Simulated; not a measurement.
# As2Se4Li2O8Zn2Ag4Ge2, r2SCAN: a self-consistent calculation at fixed positions

Program: an electronic-structure code (development build), plane waves with its own PAW datasets. The cell is a stack of two films. It was generated, and needn't be a real material.

## Input

Lengths are in Å, energies in eV and positions fractional. Keys for the starting density, mixing and convergence are left out.

```yaml
crystal:
  lattice:
    - [5.473128, -0.071601, -0.017305]
    - [-0.070972, 5.542357, 0.087372]
    - [-0.041874, 0.213296, 13.306567]
  atoms:
    - { symbol: As, position: [0.718582, 0.371769, 0.13321] }
    - { symbol: As, position: [0.167197, 0.9084, 0.140943] }
    - { symbol: Se, position: [0.713678, 0.811688, 0.098972] }
    - { symbol: Se, position: [0.160331, 0.304394, 0.099585] }
    - { symbol: Se, position: [0.707619, 0.35391, 0.303231] }
    - { symbol: Se, position: [0.183844, 0.868778, 0.302201] }
    - { symbol: Li, position: [0.681623, 0.881238, 0.314503] }
    - { symbol: Li, position: [0.176081, 0.377521, 0.324473] }
    - { symbol: O, position: [0.225398, 0.838741, 0.505926] }
    - { symbol: O, position: [0.707449, 0.340884, 0.782055] }
    - { symbol: Zn, position: [0.648021, 0.489275, 0.901238] }
    - { symbol: Zn, position: [0.262436, 0.003946, 0.649587] }
    - { symbol: O, position: [0.11308, 0.920146, 0.760302] }
    - { symbol: O, position: [0.809216, 0.426595, 0.497084] }
    - { symbol: O, position: [0.569156, 0.900534, 0.661108] }
    - { symbol: O, position: [0.352565, 0.387672, 0.917784] }
    - { symbol: Ag, position: [0.165832, 0.494896, 0.762677] }
    - { symbol: Ag, position: [0.764739, 0.006818, 0.499812] }
    - { symbol: Ge, position: [0.178367, 0.490313, 0.511915] }
    - { symbol: Ge, position: [0.780842, 0.974514, 0.776797] }
    - { symbol: O, position: [0.639534, 0.833682, 0.863779] }
    - { symbol: O, position: [0.314981, 0.332159, 0.603252] }
    - { symbol: Ag, position: [0.654871, 0.504005, 0.630204] }
    - { symbol: Ag, position: [0.275976, 0.001471, 0.899202] }
kpoints:
  mp_grid: { grid: [4, 3, 2], shift: [0.0, 0.5, 0.5] }
magnetization:
  spin_polarized: false
scf:
  occupations: { method: gaussian, width: 0.0129 }
  lower_state_search: "off"
hamiltonian:
  pseudopotentials: { kind: paw }
  xc: r2scan
total_charge: 1
basis:
  ecutwfc: 500
```

## Result

- Free energy: -82272.0881 eV per cell, -3428.0037 eV per atom (its zero depends on the PAW datasets)
- Energy extrapolated to zero smearing: -82272.0878 eV per cell
- Valence electrons: 275
- k-points at the start of the run: 12
- Spin: not polarised

Electrons near each atom are the smooth valence density's integral over a sphere (radii in Å: As 1.40, Se 1.40, Li 1.40, O 0.95, Zn 1.40, Ag 1.40, Ge 1.40). The spheres may overlap, only waves up to 11 Å⁻¹ are summed, and the values aren't ionic charges.

| Atom | Electrons |
|---|---|
| As 1 | 14.06 |
| As 2 | 14.32 |
| Se 3 | 14.95 |
| Se 4 | 15.06 |
| Se 5 | 15.12 |
| Se 6 | 15.21 |
| Li 7 | 2.57 |
| Li 8 | 2.61 |
| O 9 | 5.53 |
| O 10 | 5.62 |
| Zn 11 | 12.28 |
| Zn 12 | 12.56 |
| O 13 | 5.79 |
| O 14 | 5.54 |
| O 15 | 5.70 |
| O 16 | 5.63 |
| Ag 17 | 17.84 |
| Ag 18 | 17.82 |
| Ge 19 | 13.75 |
| Ge 20 | 14.43 |
| O 21 | 5.92 |
| O 22 | 5.84 |
| Ag 23 | 18.19 |
| Ag 24 | 18.05 |

Long-wave Fourier components of the smooth valence density, as its integral over the cell times exp(-iG·r), in electrons:

| h k l | d, Å | Re | Im |
|---|---|---|---|
| 0 0 1 | 13.301 | -0.79 | 26.3 |
| 0 0 2 | 6.651 | -14.4 | -25.4 |
| 0 1 0 | 5.539 | 3.66 | -4.21 |
| 1 0 0 | 5.472 | -0.04 | 0.93 |
| 0 1 1 | 5.172 | 3.59 | -5.84 |
| 1 0 -1 | 5.070 | -12.4 | 7.61 |
| 0 1 -1 | 5.057 | 9.98 | 2.85 |
| 1 0 1 | 5.050 | 3.03 | -24.8 |
| 0 0 3 | 4.434 | -35.7 | -3.13 |
| 0 1 2 | 4.324 | -4.87 | 5.54 |
| 1 0 -2 | 4.237 | -10.8 | 5.55 |
| 1 0 2 | 4.214 | -1.02 | -0.77 |
| 0 1 -2 | 4.191 | 0.44 | -13.2 |
| 1 -1 0 | 3.944 | 3.65 | -22.0 |

This state isn't known to be the ground state.
